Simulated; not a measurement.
# Sc4Ga4Pt4, RPBE: a self-consistent calculation at fixed positions

Program: an electronic-structure code (development build), plane waves with its own PAW datasets. The cell is a known structure type with other elements put in, at an estimated volume. It was generated, and needn't be a real material.

## Input

Lengths are in Å, energies in eV and positions fractional. Keys for the starting density, mixing and convergence are left out.

```yaml
crystal:
  lattice:
    - [6.953525, 0.0, 0.0]
    - [0.0, 4.28691, 0.0]
    - [0.0, 0.0, 7.351339]
  atoms:
    - { symbol: Sc, position: [0.0088, 0.25, 0.6911] }
    - { symbol: Sc, position: [0.4912, 0.75, 0.1911] }
    - { symbol: Sc, position: [0.5088, 0.25, 0.8089] }
    - { symbol: Sc, position: [0.9912, 0.75, 0.3089] }
    - { symbol: Ga, position: [0.1704, 0.25, 0.0788] }
    - { symbol: Ga, position: [0.3296, 0.75, 0.5788] }
    - { symbol: Ga, position: [0.6704, 0.25, 0.4212] }
    - { symbol: Ga, position: [0.8296, 0.75, 0.9212] }
    - { symbol: Pt, position: [0.2983, 0.25, 0.4014] }
    - { symbol: Pt, position: [0.2017, 0.75, 0.9014] }
    - { symbol: Pt, position: [0.7983, 0.25, 0.0986] }
    - { symbol: Pt, position: [0.7017, 0.75, 0.5986] }
kpoints:
  mp_grid: { grid: [3, 4, 3], shift: [0.0, 0.0, 0.0] }
magnetization:
  spin_polarized: false
scf:
  occupations: { method: fermi_dirac, width: 0.0475 }
  lower_state_search: "off"
hamiltonian:
  pseudopotentials: { kind: paw }
  xc: rpbe
basis:
  ecutwfc: 420
```

## Result

- Free energy: -73874.0606 eV per cell, -6156.1717 eV per atom (its zero depends on the PAW datasets)
- Energy extrapolated to zero smearing: -73874.0263 eV per cell
- Valence electrons: 168
- k-points at the start of the run: 12
- Spin: not polarised

Electrons near each atom are the smooth valence density's integral over a sphere (radii in Å: Sc 1.40, Ga 1.40, Pt 1.40). The spheres may overlap, only waves up to 11 Å⁻¹ are summed, and the values aren't ionic charges.

| Atom | Electrons |
|---|---|
| Sc 1 | 9.42 |
| Sc 2 | 9.42 |
| Sc 3 | 9.42 |
| Sc 4 | 9.42 |
| Ga 5 | 12.36 |
| Ga 6 | 12.36 |
| Ga 7 | 12.36 |
| Ga 8 | 12.36 |
| Pt 9 | 17.17 |
| Pt 10 | 17.17 |
| Pt 11 | 17.17 |
| Pt 12 | 17.17 |

Long-wave Fourier components of the smooth valence density, as its integral over the cell times exp(-iG·r), in electrons:

| h k l | d, Å | Re | Im |
|---|---|---|---|
| 1 0 1 | 5.052 | 20.9 | 0.00 |
| 1 0 -1 | 5.052 | 20.9 | 0.00 |
| 0 1 1 | 3.703 | -21.5 | 0.00 |
| 0 1 -1 | 3.703 | 21.5 | 0.00 |
| 0 0 2 | 3.676 | 16.9 | 0.00 |
| 2 0 0 | 3.477 | -33.7 | 0.00 |
| 1 1 1 | 3.269 | 7.58 | 0.00 |
| 1 1 -1 | 3.269 | 7.58 | 0.00 |
| 1 -1 1 | 3.269 | -7.58 | 0.00 |
| 1 -1 -1 | 3.269 | -7.58 | 0.00 |
| 1 0 2 | 3.250 | 13.3 | 0.00 |
| 1 0 -2 | 3.250 | -13.3 | 0.00 |
| 2 0 1 | 3.143 | 2.83 | 0.00 |
| 2 0 -1 | 3.143 | -2.83 | 0.00 |

This state isn't known to be the ground state.
